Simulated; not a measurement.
# LuRbS2, PBE: a self-consistent calculation at fixed positions

Program: an electronic-structure code (development build), plane waves with its own PAW datasets. The cell is a known structure type with other elements put in, then strained and with its atoms displaced. It was generated, and needn't be a real material.

## Input

Lengths are in Å, energies in eV and positions fractional. Keys for the starting density, mixing and convergence are left out.

```yaml
crystal:
  lattice:
    - [4.071685, -0.007873, 0.017441]
    - [-2.04266, 3.53416, -0.011855]
    - [-2.005917, 1.173996, 7.481502]
  atoms:
    - { symbol: Lu, position: [0.461329, 0.37618, 0.507487] }
    - { symbol: Rb, position: [0.927023, 0.988623, 0.011506] }
    - { symbol: S, position: [0.307612, 0.784417, 0.698624] }
    - { symbol: S, position: [0.715699, 0.219908, 0.248669] }
kpoints:
  mp_grid: { grid: [5, 5, 3], shift: [0.5, 0.0, 0.5] }
magnetization:
  spin_polarized: false
scf:
  occupations: { method: fermi_dirac }
  lower_state_search: "off"
hamiltonian:
  pseudopotentials: { kind: paw }
  xc: pbe
basis:
  ecutwfc: 420
```

## Result

- Free energy: -19809.6366 eV per cell, -4952.4092 eV per atom (its zero depends on the PAW datasets)
- Energy extrapolated to zero smearing: -19809.6366 eV per cell
- Valence electrons: 46
- k-points at the start of the run: 38
- Spin: not polarised

Electrons near each atom are the smooth valence density's integral over a sphere (radii in Å: Lu 1.40, Rb 1.40, S 1.32). The spheres may overlap, only waves up to 11 Å⁻¹ are summed, and the values aren't ionic charges.

| Atom | Electrons |
|---|---|
| Lu 1 | 22.79 |
| Rb 2 | 7.56 |
| S 3 | 5.45 |
| S 4 | 5.32 |

Long-wave Fourier components of the smooth valence density, as its integral over the cell times exp(-iG·r), in electrons:

| h k l | d, Å | Re | Im |
|---|---|---|---|
| 0 0 1 | 7.491 | -17.0 | 0.16 |
| 0 0 2 | 3.745 | 17.6 | -4.82 |
| 0 1 0 | 3.488 | -6.78 | -12.7 |
| 1 -1 -1 | 3.486 | -10.3 | 10.5 |
| 1 0 0 | 3.482 | -15.4 | -2.13 |
| 1 -1 0 | 3.378 | 13.7 | -7.14 |
| 0 1 1 | 3.366 | 12.0 | 11.2 |
| 1 0 -1 | 3.354 | 16.0 | 9.02 |
| 1 0 1 | 2.993 | 26.1 | 5.42 |
| 0 1 -1 | 2.991 | 20.6 | 12.2 |
| 1 -1 -2 | 2.980 | 23.6 | -7.09 |
| 1 -1 1 | 2.789 | -9.72 | 10.3 |
| 0 1 2 | 2.774 | -8.42 | -10.5 |
| 1 0 -2 | 2.763 | -9.90 | -4.37 |

This state isn't known to be the ground state.
